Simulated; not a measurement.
# Cr4Si2O8, PBE: a self-consistent calculation at fixed positions

Program: an electronic-structure code (development build), plane waves with its own PAW datasets. The cell is strained, with displaced atoms. It was generated, and needn't be a real material.

## Input

Lengths are in Å, energies in eV and positions fractional. Keys for the starting density, mixing and convergence are left out.

```yaml
crystal:
  lattice:
    - [-2.75966, 0.021213, 4.672823]
    - [2.74889, -0.015538, 4.666421]
    - [2.718281, 5.357237, 0.000103]
  atoms:
    - { symbol: Cr, position: [0.49958, 0.459409, 0.263203] }
    - { symbol: Cr, position: [0.746545, 0.789696, 0.242752] }
    - { symbol: Cr, position: [0.531622, 0.527497, 0.757487] }
    - { symbol: Cr, position: [0.260123, 0.2212, 0.762753] }
    - { symbol: Si, position: [0.127598, 0.11252, 0.25671] }
    - { symbol: Si, position: [0.880756, 0.857478, 0.75815] }
    - { symbol: O, position: [0.305682, 0.135833, 0.088627] }
    - { symbol: O, position: [0.139482, 0.318059, 0.380302] }
    - { symbol: O, position: [0.247578, 0.789056, 0.399163] }
    - { symbol: O, position: [0.785359, 0.237797, 0.104553] }
    - { symbol: O, position: [0.697325, 0.83687, 0.917369] }
    - { symbol: O, position: [0.838487, 0.692788, 0.594432] }
    - { symbol: O, position: [0.726442, 0.246393, 0.596184] }
    - { symbol: O, position: [0.225775, 0.750084, 0.888905] }
kpoints:
  mp_grid: { grid: [4, 4, 4], shift: [0.0, 0.5, 0.5] }
magnetization:
  spin_polarized: false
scf:
  occupations: { method: fermi_dirac }
  lower_state_search: "off"
hamiltonian:
  pseudopotentials: { kind: paw }
  xc: pbe
basis:
  ecutwfc: 420
```

## Result

- Free energy: -19320.2900 eV per cell, -1380.0207 eV per atom (its zero depends on the PAW datasets)
- Energy extrapolated to zero smearing: -19320.0078 eV per cell
- Valence electrons: 112
- k-points at the start of the run: 32
- Spin: not polarised

Electrons near each atom are the smooth valence density's integral over a sphere (radii in Å: Cr 1.40, Si 1.40, O 0.95). The spheres may overlap, only waves up to 11 Å⁻¹ are summed, and the values aren't ionic charges.

| Atom | Electrons |
|---|---|
| Cr 1 | 13.78 |
| Cr 2 | 13.90 |
| Cr 3 | 13.80 |
| Cr 4 | 13.69 |
| Si 5 | 9.36 |
| Si 6 | 7.92 |
| O 7 | 5.97 |
| O 8 | 5.95 |
| O 9 | 5.98 |
| O 10 | 5.93 |
| O 11 | 5.97 |
| O 12 | 5.95 |
| O 13 | 5.84 |
| O 14 | 5.89 |

Long-wave Fourier components of the smooth valence density, as its integral over the cell times exp(-iG·r), in electrons:

| h k l | d, Å | Re | Im |
|---|---|---|---|
| 0 0 1 | 5.375 | 1.54 | -0.88 |
| 1 1 0 | 4.670 | -0.35 | -1.47 |
| 1 0 0 | 4.364 | -16.6 | 2.41 |
| 0 1 0 | 4.354 | -10.5 | -0.32 |
| 1 0 -1 | 4.325 | -12.9 | 0.85 |
| 0 1 1 | 4.320 | 11.7 | -2.15 |
| 1 1 1 | 3.527 | -0.70 | -0.50 |
| 1 1 -1 | 3.523 | -4.30 | -0.38 |
| 1 0 1 | 2.877 | 2.61 | -1.95 |
| 0 1 -1 | 2.874 | 3.17 | 1.74 |
| 1 0 -2 | 2.844 | -0.85 | 1.34 |
| 0 1 2 | 2.844 | 2.38 | -0.75 |
| 1 -1 -1 | 2.754 | -2.62 | 0.99 |
| 0 0 2 | 2.688 | -25.8 | 3.38 |

This state isn't known to be the ground state.
